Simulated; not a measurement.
# Ni2H2Nd, PBE: a self-consistent calculation at fixed positions

Program: an electronic-structure code (development build), plane waves with its own PAW datasets. The cell is a known structure type with other elements put in, then strained and with its atoms displaced. It was generated, and needn't be a real material.

## Input

Lengths are in Å, energies in eV and positions fractional. Keys for the starting density, mixing and convergence are left out.

```yaml
crystal:
  lattice:
    - [3.838364, -0.003917, -0.006065]
    - [-1.922574, 3.320766, 0.003024]
    - [-0.006192, -1.0e-05, 3.924616]
  atoms:
    - { symbol: Ni, position: [0.330585, 0.664126, 0.495141] }
    - { symbol: Ni, position: [0.653832, 0.310272, 0.501523] }
    - { symbol: H, position: [0.669888, 0.326823, 0.996515] }
    - { symbol: H, position: [0.334485, 0.670537, 0.014657] }
    - { symbol: Nd, position: [0.999605, 0.001147, 0.006266] }
kpoints:
  mp_grid: { grid: [5, 5, 5], shift: [0.5, 0.5, 0.0] }
magnetization:
  spin_polarized: false
scf:
  occupations: { method: fermi_dirac }
  lower_state_search: "off"
hamiltonian:
  pseudopotentials: { kind: paw }
  xc: pbe
basis:
  ecutwfc: 420
```

## Result

- Free energy: -19041.5254 eV per cell, -3808.3051 eV per atom (its zero depends on the PAW datasets)
- Energy extrapolated to zero smearing: -19041.2374 eV per cell
- Valence electrons: 52
- k-points at the start of the run: 63
- Spin: not polarised

Electrons near each atom are the smooth valence density's integral over a sphere (radii in Å: Ni 1.38, H 0.66, Nd 1.40). The spheres may overlap, only waves up to 11 Å⁻¹ are summed, and the values aren't ionic charges.

| Atom | Electrons |
|---|---|
| Ni 1 | 18.11 |
| Ni 2 | 18.11 |
| H 3 | 0.69 |
| H 4 | 0.69 |
| Nd 5 | 11.71 |

Long-wave Fourier components of the smooth valence density, as its integral over the cell times exp(-iG·r), in electrons:

| h k l | d, Å | Re | Im |
|---|---|---|---|
| 0 0 1 | 3.925 | -20.0 | -0.72 |
| 1 -1 0 | 3.326 | -8.44 | 0.57 |
| 1 0 0 | 3.320 | -8.35 | -0.71 |
| 0 1 0 | 3.319 | -5.89 | -1.08 |
| 1 -1 -1 | 2.541 | 17.1 | -0.29 |
| 1 0 -1 | 2.538 | 18.1 | 0.72 |
| 0 1 -1 | 2.534 | 15.0 | 0.87 |
| 0 1 1 | 2.534 | 16.0 | 0.81 |
| 1 -1 1 | 2.534 | 18.0 | -0.40 |
| 1 0 1 | 2.531 | 17.0 | 0.60 |
| 0 0 2 | 1.962 | 24.3 | 0.15 |
| 2 -1 0 | 1.919 | 23.7 | 0.35 |
| 1 -2 0 | 1.919 | 23.5 | -2.22 |
| 1 1 0 | 1.915 | 23.5 | 2.57 |

This state isn't known to be the ground state.
